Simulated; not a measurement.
# Be2Ir2, a composed functional: a self-consistent calculation at fixed positions

Program: an electronic-structure code (development build), plane waves with its own PAW datasets. The cell is a known structure type with other elements put in, at an estimated volume. It was generated, and needn't be a real material.

## Input

Lengths are in Å, energies in eV and positions fractional. Keys for the starting density, mixing and convergence are left out.

```yaml
crystal:
  lattice:
    - [3.05768479, 0.0, 0.0]
    - [-1.5288429, 2.64803699, 0.0]
    - [0.0, 0.0, 4.96064965]
  atoms:
    - { symbol: Be, position: [0.33333, 0.66667, 0.0] }
    - { symbol: Be, position: [0.66666, 0.33333, 0.5] }
    - { symbol: Ir, position: [0.33333, 0.66667, 0.3782] }
    - { symbol: Ir, position: [0.66666, 0.33333, 0.8782] }
kpoints:
  mp_grid: { grid: [7, 7, 4], shift: [0.0, 0.0, 0.0] }
magnetization:
  spin_polarized: false
scf:
  occupations: { method: tetrahedron }
  lower_state_search: "off"
hamiltonian:
  pseudopotentials: { kind: paw }
  xc: { exchange: { b88: 0.65, pbe: 0.35 }, correlation: pbe }
basis:
  ecutwfc: 420
```

## Result

- Free energy: -24099.8410 eV per cell, -6024.9602 eV per atom (its zero depends on the PAW datasets)
- Valence electrons: 38
- k-points at the start of the run: 24
- Spin: not polarised

Electrons near each atom are the smooth valence density's integral over a sphere (radii in Å: Be 1.31, Ir 1.40). The spheres may overlap, only waves up to 11 Å⁻¹ are summed, and the values aren't ionic charges.

| Atom | Electrons |
|---|---|
| Be 1 | 6.04 |
| Be 2 | 6.04 |
| Ir 3 | 16.77 |
| Ir 4 | 16.77 |

Long-wave Fourier components of the smooth valence density, as its integral over the cell times exp(-iG·r), in electrons:

| h k l | d, Å | Re | Im |
|---|---|---|---|
| 0 1 0 | 2.648 | -9.30 | 0.00 |
| 1 0 0 | 2.648 | -9.30 | 0.00 |
| 1 -1 0 | 2.648 | -9.30 | 0.00 |
| 0 0 2 | 2.480 | 1.59 | 16.1 |
| 0 1 1 | 2.336 | 8.91 | -8.64 |
| 0 1 -1 | 2.336 | -8.91 | -8.64 |
| 1 0 1 | 2.336 | -8.91 | 8.64 |
| 1 0 -1 | 2.336 | 8.91 | 8.64 |
| 1 -1 1 | 2.336 | 8.91 | -8.64 |
| 1 -1 -1 | 2.336 | -8.91 | -8.64 |
| 0 1 2 | 1.810 | -0.23 | -4.74 |
| 0 1 -2 | 1.810 | -0.23 | 4.74 |
| 1 0 2 | 1.810 | -0.23 | -4.74 |
| 1 0 -2 | 1.810 | -0.23 | 4.74 |

This state isn't known to be the ground state.
